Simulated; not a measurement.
# Ba3Zn2Sb4, PBE: a self-consistent calculation at fixed positions

Program: an electronic-structure code (development build), plane waves with its own PAW datasets. The cell is a known structure type with other elements put in, then strained and with its atoms displaced. It was generated, and needn't be a real material.

## Input

Lengths are in Å, energies in eV and positions fractional. Keys for the starting density, mixing and convergence are left out.

```yaml
crystal:
  lattice:
    - [-0.002557, 4.762392, -0.008925]
    - [8.63879, -2.385881, 0.008603]
    - [2.810423, 0.011517, -6.94842]
  atoms:
    - { symbol: Ba, position: [0.160602, 0.269738, 0.452531] }
    - { symbol: Ba, position: [0.814168, 0.704276, 0.574172] }
    - { symbol: Ba, position: [0.001295, 0.004349, 0.972775] }
    - { symbol: Zn, position: [0.252067, 0.640835, 0.957809] }
    - { symbol: Zn, position: [0.654734, 0.389585, 0.030871] }
    - { symbol: Sb, position: [0.188205, 0.39393, 0.825969] }
    - { symbol: Sb, position: [0.764437, 0.603629, 0.169116] }
    - { symbol: Sb, position: [0.561345, 0.983097, 0.697707] }
    - { symbol: Sb, position: [0.494379, 0.990901, 0.31601] }
kpoints:
  mp_grid: { grid: [4, 3, 3], shift: [0.5, 0.5, 0.5] }
magnetization:
  spin_polarized: false
scf:
  occupations: { method: fermi_dirac }
  lower_state_search: "off"
hamiltonian:
  pseudopotentials: { kind: paw }
  xc: pbe
basis:
  ecutwfc: 420
```

## Result

- Free energy: -50429.9195 eV per cell, -5603.3244 eV per atom (its zero depends on the PAW datasets)
- Energy extrapolated to zero smearing: -50429.9042 eV per cell
- Valence electrons: 114
- k-points at the start of the run: 18
- Spin: not polarised

Electrons near each atom are the smooth valence density's integral over a sphere (radii in Å: Ba 1.40, Zn 1.40, Sb 1.40). The spheres may overlap, only waves up to 11 Å⁻¹ are summed, and the values aren't ionic charges.

| Atom | Electrons |
|---|---|
| Ba 1 | 7.38 |
| Ba 2 | 7.39 |
| Ba 3 | 7.49 |
| Zn 4 | 11.16 |
| Zn 5 | 11.24 |
| Sb 6 | 13.26 |
| Sb 7 | 13.28 |
| Sb 8 | 13.25 |
| Sb 9 | 13.14 |

Long-wave Fourier components of the smooth valence density, as its integral over the cell times exp(-iG·r), in electrons:

| h k l | d, Å | Re | Im |
|---|---|---|---|
| 0 1 0 | 8.009 | -5.17 | 3.11 |
| 0 0 1 | 6.950 | 17.7 | 3.93 |
| 0 1 1 | 6.617 | -19.5 | 1.85 |
| 1 -1 0 | 4.568 | -5.96 | 3.69 |
| 1 0 0 | 4.562 | -11.3 | 3.47 |
| 0 1 -1 | 4.483 | -27.3 | 0.46 |
| 0 2 1 | 4.220 | -5.04 | -0.75 |
| 1 0 1 | 4.022 | 20.2 | 3.11 |
| 1 -1 -1 | 4.012 | 24.7 | -3.19 |
| 0 2 0 | 4.004 | 22.6 | 1.80 |
| 0 1 2 | 3.740 | -3.45 | 2.39 |
| 1 -1 1 | 3.648 | -20.8 | -6.55 |
| 1 0 -1 | 3.634 | -9.46 | -6.90 |
| 1 -2 0 | 3.558 | -23.0 | 13.1 |

This state isn't known to be the ground state.
